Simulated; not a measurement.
# Cd12Sc, PBE: a self-consistent calculation at fixed positions

Program: an electronic-structure code (development build), plane waves with its own PAW datasets. The cell is disordered. It was generated, and needn't be a real material.

## Input

Lengths are in Å, energies in eV and positions fractional. Keys for the starting density, mixing and convergence are left out.

```yaml
crystal:
  lattice:
    - [7.49434, 0.97374, -0.437394]
    - [0.744757, 6.559167, 0.055786]
    - [0.549009, -0.172383, 6.670982]
  atoms:
    - { symbol: Cd, position: [0.690372, 0.467176, 0.957553] }
    - { symbol: Cd, position: [0.689212, 0.183518, 0.425815] }
    - { symbol: Cd, position: [0.027927, 0.798615, 0.749004] }
    - { symbol: Cd, position: [0.386716, 0.342669, 0.157327] }
    - { symbol: Cd, position: [0.090274, 0.129178, 0.4848] }
    - { symbol: Cd, position: [0.973601, 0.107209, 0.07282] }
    - { symbol: Cd, position: [0.054268, 0.729316, 0.314624] }
    - { symbol: Cd, position: [0.828225, 0.528102, 0.562148] }
    - { symbol: Cd, position: [0.319821, 0.37651, 0.669334] }
    - { symbol: Cd, position: [0.39554, 0.785075, 0.591166] }
    - { symbol: Cd, position: [0.643094, 0.799471, 0.253665] }
    - { symbol: Cd, position: [0.323269, 0.798469, 0.021979] }
    - { symbol: Sc, position: [0.622672, 0.021466, 0.846725] }
kpoints:
  mp_grid: { grid: [3, 3, 3], shift: [0.0, 0.5, 0.0] }
magnetization:
  spin_polarized: false
scf:
  occupations: { method: fermi_dirac }
  lower_state_search: "off"
hamiltonian:
  pseudopotentials: { kind: paw }
  xc: pbe
basis:
  ecutwfc: 420
```

## Result

- Free energy: -101188.2874 eV per cell, -7783.7144 eV per atom (its zero depends on the PAW datasets)
- Energy extrapolated to zero smearing: -101188.1903 eV per cell
- Valence electrons: 251
- k-points at the start of the run: 14
- Spin: not polarised

Electrons near each atom are the smooth valence density's integral over a sphere (radii in Å: Cd 1.40, Sc 1.40). The spheres may overlap, only waves up to 11 Å⁻¹ are summed, and the values aren't ionic charges.

| Atom | Electrons |
|---|---|
| Cd 1 | 18.72 |
| Cd 2 | 18.73 |
| Cd 3 | 18.79 |
| Cd 4 | 18.66 |
| Cd 5 | 18.75 |
| Cd 6 | 18.73 |
| Cd 7 | 18.73 |
| Cd 8 | 18.75 |
| Cd 9 | 18.67 |
| Cd 10 | 18.75 |
| Cd 11 | 18.77 |
| Cd 12 | 18.76 |
| Sc 13 | 9.34 |

Long-wave Fourier components of the smooth valence density, as its integral over the cell times exp(-iG·r), in electrons:

| h k l | d, Å | Re | Im |
|---|---|---|---|
| 1 0 0 | 7.349 | 1.31 | -1.02 |
| 0 0 1 | 6.694 | -15.7 | -7.05 |
| 0 1 0 | 6.410 | 2.91 | 16.8 |
| 1 1 0 | 5.530 | 31.4 | -2.13 |
| 1 0 1 | 5.006 | -5.01 | 0.52 |
| 1 0 -1 | 4.893 | -27.8 | -1.95 |
| 0 1 -1 | 4.660 | 6.46 | 16.0 |
| 0 1 1 | 4.599 | -3.04 | -10.4 |
| 1 -1 0 | 4.343 | 7.65 | -13.1 |
| 1 1 1 | 4.276 | 25.2 | -1.32 |
| 1 1 -1 | 4.251 | 16.3 | -4.45 |
| 1 -1 1 | 3.681 | 23.7 | -7.24 |
| 2 0 0 | 3.674 | 0.35 | -0.34 |
| 1 -1 -1 | 3.607 | -3.62 | 10.8 |

This state isn't known to be the ground state.
